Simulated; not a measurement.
# In4O8Cd2Si, PBE: a self-consistent calculation at fixed positions

Program: an electronic-structure code (development build), plane waves with its own PAW datasets. The cell is a crystal's, with a point defect. It was generated, and needn't be a real material.

## Input

Lengths are in Å, energies in eV and positions fractional. Keys for the starting density, mixing and convergence are left out.

```yaml
crystal:
  lattice:
    - [0.192232, 4.697316, 4.656187]
    - [4.780474, 0.078747, 4.769672]
    - [4.614114, 4.64444, 0.245107]
  atoms:
    - { symbol: In, position: [0.624508, 0.626107, 0.629861] }
    - { symbol: In, position: [0.128969, 0.624142, 0.625386] }
    - { symbol: In, position: [0.629134, 0.622957, 0.119663] }
    - { symbol: In, position: [0.623415, 0.124835, 0.630329] }
    - { symbol: O, position: [0.861718, 0.861988, 0.874826] }
    - { symbol: O, position: [0.850726, 0.38495, 0.378853] }
    - { symbol: O, position: [0.861324, 0.868802, 0.400875] }
    - { symbol: O, position: [0.388445, 0.849756, 0.382297] }
    - { symbol: O, position: [0.402362, 0.868043, 0.867653] }
    - { symbol: O, position: [0.390048, 0.376619, 0.383135] }
    - { symbol: O, position: [0.856979, 0.405456, 0.868911] }
    - { symbol: O, position: [0.377699, 0.389916, 0.854392] }
    - { symbol: Cd, position: [0.995044, 0.000406, 0.99962] }
    - { symbol: Cd, position: [0.244316, 0.250848, 0.263904] }
    - { symbol: Si, position: [0.915092, 0.239848, 0.226779] }
kpoints:
  mp_grid: { grid: [4, 4, 4], shift: [0.0, 0.5, 0.0] }
magnetization:
  spin_polarized: false
scf:
  occupations: { method: fermi_dirac }
  lower_state_search: "off"
hamiltonian:
  pseudopotentials: { kind: paw }
  xc: pbe
basis:
  ecutwfc: 420
```

## Result

- Free energy: -44065.8113 eV per cell, -2937.7208 eV per atom (its zero depends on the PAW datasets)
- Energy extrapolated to zero smearing: -44065.7521 eV per cell
- Valence electrons: 144
- k-points at the start of the run: 32
- Spin: not polarised

Electrons near each atom are the smooth valence density's integral over a sphere (radii in Å: In 1.40, O 0.95, Cd 1.40, Si 1.40). The spheres may overlap, only waves up to 11 Å⁻¹ are summed, and the values aren't ionic charges.

| Atom | Electrons |
|---|---|
| In 1 | 11.57 |
| In 2 | 11.55 |
| In 3 | 11.87 |
| In 4 | 11.80 |
| O 5 | 5.65 |
| O 6 | 6.01 |
| O 7 | 5.69 |
| O 8 | 5.64 |
| O 9 | 5.67 |
| O 10 | 5.64 |
| O 11 | 5.70 |
| O 12 | 5.66 |
| Cd 13 | 19.03 |
| Cd 14 | 19.10 |
| Si 15 | 5.66 |

Long-wave Fourier components of the smooth valence density, as its integral over the cell times exp(-iG·r), in electrons:

| h k l | d, Å | Re | Im |
|---|---|---|---|
| 1 1 1 | 5.518 | -0.93 | -1.46 |
| 0 1 0 | 5.395 | -0.10 | -2.43 |
| 1 0 0 | 5.218 | 1.91 | 2.29 |
| 0 0 1 | 5.138 | 0.19 | -2.17 |
| 1 0 1 | 4.630 | 1.59 | -0.44 |
| 0 1 1 | 4.591 | -3.49 | 0.99 |
| 1 1 0 | 4.579 | 0.59 | -1.94 |
| 1 2 1 | 3.376 | 28.0 | 0.50 |
| 2 1 1 | 3.303 | 28.6 | 0.26 |
| 1 1 2 | 3.266 | 27.3 | -0.83 |
| 1 -1 0 | 3.253 | 28.3 | 2.10 |
| 0 1 -1 | 3.211 | 29.8 | 1.74 |
| 1 0 -1 | 3.123 | 27.4 | 4.46 |
| 2 2 1 | 2.849 | 20.9 | -22.1 |

This state isn't known to be the ground state.
